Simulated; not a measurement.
# Ag2Hg2Ge2Se6, PBEsol with spin-orbit coupling: a self-consistent calculation at fixed positions

Program: an electronic-structure code (development build), plane waves with its own PAW datasets. The cell is a known structure type with other elements put in, then strained and with its atoms displaced. It was generated, and needn't be a real material.

## Input

Lengths are in Å, energies in eV and positions fractional. Keys for the starting density, mixing and convergence are left out.

```yaml
crystal:
  lattice:
    - [-8.031885, 0.041156, -0.028332]
    - [-1.425849, -5.824779, 3.279327]
    - [-1.485917, 5.709345, 3.03446]
  atoms:
    - { symbol: Ag, position: [0.735827, 0.971417, 0.029081] }
    - { symbol: Ag, position: [0.272872, 0.013454, 0.977457] }
    - { symbol: Hg, position: [0.212711, 0.694037, 0.324603] }
    - { symbol: Hg, position: [0.702794, 0.338699, 0.692375] }
    - { symbol: Ge, position: [0.697224, 0.684712, 0.380998] }
    - { symbol: Ge, position: [0.206858, 0.366629, 0.666665] }
    - { symbol: Se, position: [0.584902, 0.385644, 0.411552] }
    - { symbol: Se, position: [0.075077, 0.421902, 0.43285] }
    - { symbol: Se, position: [0.010792, 0.188301, 0.758161] }
    - { symbol: Se, position: [0.528988, 0.767104, 0.179715] }
    - { symbol: Se, position: [0.556149, 0.036849, 0.77399] }
    - { symbol: Se, position: [0.060647, 0.750307, 0.018262] }
kpoints:
  mp_grid: { grid: [3, 3, 4], shift: [0.0, 0.5, 0.0] }
magnetization:
  noncollinear: true
  spin_orbit: true
scf:
  occupations: { method: fermi_dirac }
hamiltonian:
  pseudopotentials: { kind: paw_fr }
  xc: pbesol
basis:
  ecutwfc: 420
```

## Result

- Free energy: -83518.0658 eV per cell, -6959.8388 eV per atom (its zero depends on the PAW datasets)
- Energy extrapolated to zero smearing: -83517.9872 eV per cell
- Valence electrons: 202
- k-points at the start of the run: 19
- Spin: spinor wavefunctions, with every site's spin moment under 0.01 μB

Electrons near each atom are the smooth valence density's integral over a sphere (radii in Å: Ag 1.40, Hg 1.40, Ge 1.40, Se 1.40). The spheres may overlap, only waves up to 11 Å⁻¹ are summed, and the values aren't ionic charges.

| Atom | Electrons |
|---|---|
| Ag 1 | 18.08 |
| Ag 2 | 17.99 |
| Hg 3 | 18.52 |
| Hg 4 | 18.63 |
| Ge 5 | 12.99 |
| Ge 6 | 13.22 |
| Se 7 | 15.12 |
| Se 8 | 15.11 |
| Se 9 | 14.99 |
| Se 10 | 15.08 |
| Se 11 | 15.14 |
| Se 12 | 15.02 |

Long-wave Fourier components of the smooth valence density, as its integral over the cell times exp(-iG·r), in electrons:

| h k l | d, Å | Re | Im |
|---|---|---|---|
| 1 0 0 | 7.303 | -5.37 | 1.64 |
| 0 1 -1 | 5.763 | 2.35 | 7.98 |
| 0 1 0 | 5.642 | 2.49 | 1.12 |
| 1 1 0 | 5.524 | -3.60 | -1.63 |
| 0 0 1 | 5.446 | 1.99 | 2.77 |
| 1 0 1 | 5.440 | -5.64 | 5.92 |
| 1 -1 1 | 4.584 | 0.92 | -11.0 |
| 1 1 -1 | 4.466 | -8.06 | 11.4 |
| 1 -1 0 | 3.848 | -21.1 | 10.7 |
| 1 0 -1 | 3.750 | 7.91 | -13.3 |
| 2 0 1 | 3.743 | -6.70 | 24.2 |
| 2 1 0 | 3.736 | -3.48 | 17.7 |
| 2 0 0 | 3.652 | -15.3 | -67.6 |
| 1 1 1 | 3.474 | -1.31 | 0.00 |

This state isn't known to be the ground state.
